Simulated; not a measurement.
# Ti2O4, r2SCAN: a self-consistent calculation at fixed positions

Program: an electronic-structure code (development build), plane waves with its own PAW datasets. The cell is strained, with displaced atoms. It was generated, and needn't be a real material.

## Input

Lengths are in Å, energies in eV and positions fractional. Keys for the starting density, mixing and convergence are left out.

```yaml
crystal:
  lattice:
    - [-1.83991915, 1.96136279, 4.76762787]
    - [1.88063538, -1.90062117, 4.75966825]
    - [1.90489703, 1.96559905, -4.74348451]
  atoms:
    - { symbol: Ti, position: [0.98516228, 0.99336402, 0.99089897], spin: 1.0 }
    - { symbol: Ti, position: [0.75191347, 0.27925133, 0.51570762], spin: 1.0 }
    - { symbol: O, position: [0.21282183, 0.16588585, 0.00875647] }
    - { symbol: O, position: [0.92296749, 0.44952153, 0.52209179] }
    - { symbol: O, position: [0.57958488, 0.0903604, 0.52005847] }
    - { symbol: O, position: [0.82207598, 0.82630877, 0.01777695] }
kpoints:
  mp_grid: { grid: [5, 5, 6], shift: [0.0, 0.0, 0.0] }
magnetization:
  spin_polarized: true
scf:
  occupations: { method: methfessel_paxton, width: 0.0114 }
hamiltonian:
  pseudopotentials: { kind: paw }
  xc: r2scan
basis:
  ecutwfc: 500
```

## Result

- Free energy: -7288.1964 eV per cell, -1214.6994 eV per atom (its zero depends on the PAW datasets)
- Energy extrapolated to zero smearing: -7288.1964 eV per cell
- Valence electrons: 48
- k-points at the start of the run: 76
- Spin: collinear, with every site's spin moment under 0.01 μB

Electrons near each atom are the smooth valence density's integral over a sphere (radii in Å: Ti 1.40, O 0.95). The spheres may overlap, only waves up to 11 Å⁻¹ are summed, and the values aren't ionic charges.

| Atom | Electrons |
|---|---|
| Ti 1 | 12.38 |
| Ti 2 | 13.22 |
| O 3 | 5.80 |
| O 4 | 6.05 |
| O 5 | 5.83 |
| O 6 | 5.95 |

Long-wave Fourier components of the smooth valence density, as its integral over the cell times exp(-iG·r), in electrons:

| h k l | d, Å | Re | Im |
|---|---|---|---|
| 1 1 -1 | 4.763 | -1.06 | 1.56 |
| 1 0 0 | 3.645 | 11.5 | 13.3 |
| 0 1 -1 | 3.614 | 13.3 | 12.7 |
| 0 1 0 | 3.527 | 10.8 | -11.6 |
| 1 0 -1 | 3.507 | 12.3 | -12.4 |
| 0 0 1 | 2.771 | 0.05 | 1.50 |
| 1 -1 0 | 2.679 | -0.05 | -2.88 |
| 2 1 -1 | 2.484 | -1.85 | 3.66 |
| 1 2 -2 | 2.454 | -2.68 | 1.38 |
| 1 2 -1 | 2.442 | -0.91 | -1.28 |
| 2 1 -2 | 2.423 | -0.08 | -0.79 |
| 1 1 0 | 2.411 | 2.15 | 0.70 |
| 2 2 -2 | 2.382 | 8.51 | -0.22 |
| 1 1 -2 | 2.380 | 2.06 | -0.91 |

This state isn't known to be the ground state.
